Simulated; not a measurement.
# Hg2Ag2V2O8, r2SCAN: a self-consistent calculation at fixed positions

Program: an electronic-structure code (development build), plane waves with its own PAW datasets. The cell matches entry 4308659 of the Crystallography Open Database, at 1.000 times its volume per atom.

## Input

Lengths are in Å, energies in eV and positions fractional. Keys for the starting density, mixing and convergence are left out.

```yaml
crystal:
  lattice:
    - [0.0, 5.573435, 0.0]
    - [4.970738, -2.786718, 0.0]
    - [0.566304, 0.0, -7.099004]
  atoms:
    - { symbol: Hg, position: [0.0005, 0.0, 0.5] }
    - { symbol: Hg, position: [0.9999, 0.0, 0.0] }
    - { symbol: Ag, position: [0.63863, 0.27806, 0.24478] }
    - { symbol: Ag, position: [0.36057, 0.72194, 0.75522] }
    - { symbol: V, position: [0.68256, 0.37192, 0.7516] }
    - { symbol: V, position: [0.31064, 0.62808, 0.2484] }
    - { symbol: O, position: [0.341, 0.282, 0.7685] }
    - { symbol: O, position: [0.059, 0.718, 0.2315] }
    - { symbol: O, position: [0.9223, 0.735, 0.738] }
    - { symbol: O, position: [0.1873, 0.265, 0.262] }
    - { symbol: O, position: [0.4965, 0.751, 0.4481] }
    - { symbol: O, position: [0.7455, 0.249, 0.5519] }
    - { symbol: O, position: [0.7728, 0.2396, 0.949] }
    - { symbol: O, position: [0.5332, 0.7604, 0.051] }
kpoints:
  mp_grid: { grid: [4, 4, 3], shift: [0.0, 0.0, 0.5] }
magnetization:
  spin_polarized: false
scf:
  occupations: { method: fermi_dirac }
  lower_state_search: "off"
hamiltonian:
  pseudopotentials: { kind: paw }
  xc: r2scan
basis:
  ecutwfc: 500
```

## Result

- Free energy: -53244.8864 eV per cell, -3803.2062 eV per atom (its zero depends on the PAW datasets)
- Energy extrapolated to zero smearing: -53244.8862 eV per cell
- Valence electrons: 152
- k-points at the start of the run: 17
- Spin: not polarised

Electrons near each atom are the smooth valence density's integral over a sphere (radii in Å: Hg 1.40, Ag 1.40, V 1.40, O 0.95). The spheres may overlap, only waves up to 11 Å⁻¹ are summed, and the values aren't ionic charges.

| Atom | Electrons |
|---|---|
| Hg 1 | 18.55 |
| Hg 2 | 18.42 |
| Ag 3 | 17.89 |
| Ag 4 | 17.89 |
| V 5 | 14.27 |
| V 6 | 14.27 |
| O 7 | 5.69 |
| O 8 | 5.69 |
| O 9 | 5.70 |
| O 10 | 5.70 |
| O 11 | 5.67 |
| O 12 | 5.67 |
| O 13 | 5.69 |
| O 14 | 5.69 |

Long-wave Fourier components of the smooth valence density, as the integral over the cell of the density times exp(-iG·r), in electrons:

| h k l | d, Å | Re | Im |
|---|---|---|---|
| 0 0 1 | 7.099 | 1.84 | 0.00 |
| 0 1 0 | 4.955 | 10.2 | 0.00 |
| 1 0 0 | 4.858 | 2.72 | 2.53 |
| 1 -1 0 | 4.858 | 2.72 | 2.53 |
| 0 1 1 | 4.224 | -9.10 | 0.00 |
| 1 0 1 | 4.084 | -2.56 | -1.26 |
| 1 -1 -1 | 4.084 | -2.56 | -1.26 |
| 1 0 -1 | 3.938 | 2.49 | 2.43 |
| 1 -1 1 | 3.938 | 2.49 | 2.43 |
| 0 1 -1 | 3.920 | 9.00 | 0.00 |
| 0 0 2 | 3.550 | -21.6 | 0.00 |
| 0 1 2 | 3.001 | 45.6 | 0.00 |
| 1 0 2 | 2.921 | 36.0 | 13.4 |
| 1 -1 -2 | 2.921 | 36.0 | 13.4 |

This state isn't known to be the ground state.
